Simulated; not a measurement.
# BaTiO3, B3LYP: a self-consistent calculation at fixed positions

Program: an electronic-structure code (development build), plane waves with its own PAW datasets. The cell matches entry 9014179 of the Crystallography Open Database, at 0.968 times its volume per atom.

## Input

Lengths are in Å, energies in eV and positions fractional. Keys for the starting density, mixing and convergence are left out.

```yaml
crystal:
  lattice:
    - [3.96281308, 0.0, 0.0]
    - [0.01065469, 3.96280319, 0.0]
    - [0.01065469, 0.01062501, 3.9627834]
  atoms:
    - { symbol: Ba, position: [0.0, 0.0, 0.0] }
    - { symbol: Ti, position: [0.4864, 0.4864, 0.4864], spin: 1.0 }
    - { symbol: O, position: [0.5093, 0.5093, 0.0181] }
    - { symbol: O, position: [0.0181, 0.5093, 0.5093] }
    - { symbol: O, position: [0.5093, 0.0181, 0.5093] }
kpoints:
  mp_grid: { grid: [3, 3, 3], shift: [0, 0, 0] }
magnetization:
  spin_polarized: true
scf:
  occupations: { method: cold, width: 0.2798 }
hamiltonian:
  pseudopotentials: { kind: paw }
  xc: b3lyp
basis:
  ecutwfc: 420
```

## Result

The hybrid ran on the mesh above. Its free energy and density were then corrected to a 5×5×5 mesh, by adding the change that a BLYP run showed between the two meshes.

- Free energy: -10187.3614 eV per cell, -2037.4723 eV per atom (its zero depends on the PAW datasets)
- Valence electrons: 40
- k-points at the start of the run: 6
- Spin: collinear, with every site's spin moment under 0.01 μB

Electrons near each atom are the smooth valence density's integral over a sphere (radii in Å: Ba 1.40, Ti 1.40, O 0.95). The spheres may overlap, only waves up to 11 Å⁻¹ are summed, and the values aren't ionic charges.

| Atom | Electrons |
|---|---|
| Ba 1 | 7.46 |
| Ti 2 | 12.02 |
| O 3 | 5.79 |
| O 4 | 5.79 |
| O 5 | 5.79 |

Long-wave Fourier components of the smooth valence density, as its integral over the cell times exp(-iG·r), in electrons:

| h k l | d, Å | Re | Im |
|---|---|---|---|
| 1 0 0 | 3.963 | -8.49 | -0.73 |
| 0 0 1 | 3.963 | -8.49 | -0.73 |
| 0 1 0 | 3.963 | -8.49 | -0.73 |
| 0 1 1 | 2.806 | 5.41 | 2.18 |
| 1 0 1 | 2.806 | 5.41 | 2.18 |
| 1 1 0 | 2.806 | 5.41 | 2.18 |
| 0 1 -1 | 2.798 | 5.38 | 0.00 |
| 1 0 -1 | 2.798 | 5.38 | 0.00 |
| 1 -1 0 | 2.798 | 5.38 | 0.00 |
| 1 1 1 | 2.294 | 7.00 | -3.98 |
| 1 1 -1 | 2.286 | 7.04 | -1.33 |
| 1 -1 1 | 2.286 | 7.04 | -1.33 |
| 1 -1 -1 | 2.286 | 7.04 | 1.33 |
| 2 0 0 | 1.981 | 14.5 | -0.63 |

This state isn't known to be the ground state. A hybrid can settle in a wrong state on a partly filled d or f shell, so these values are doubtful.
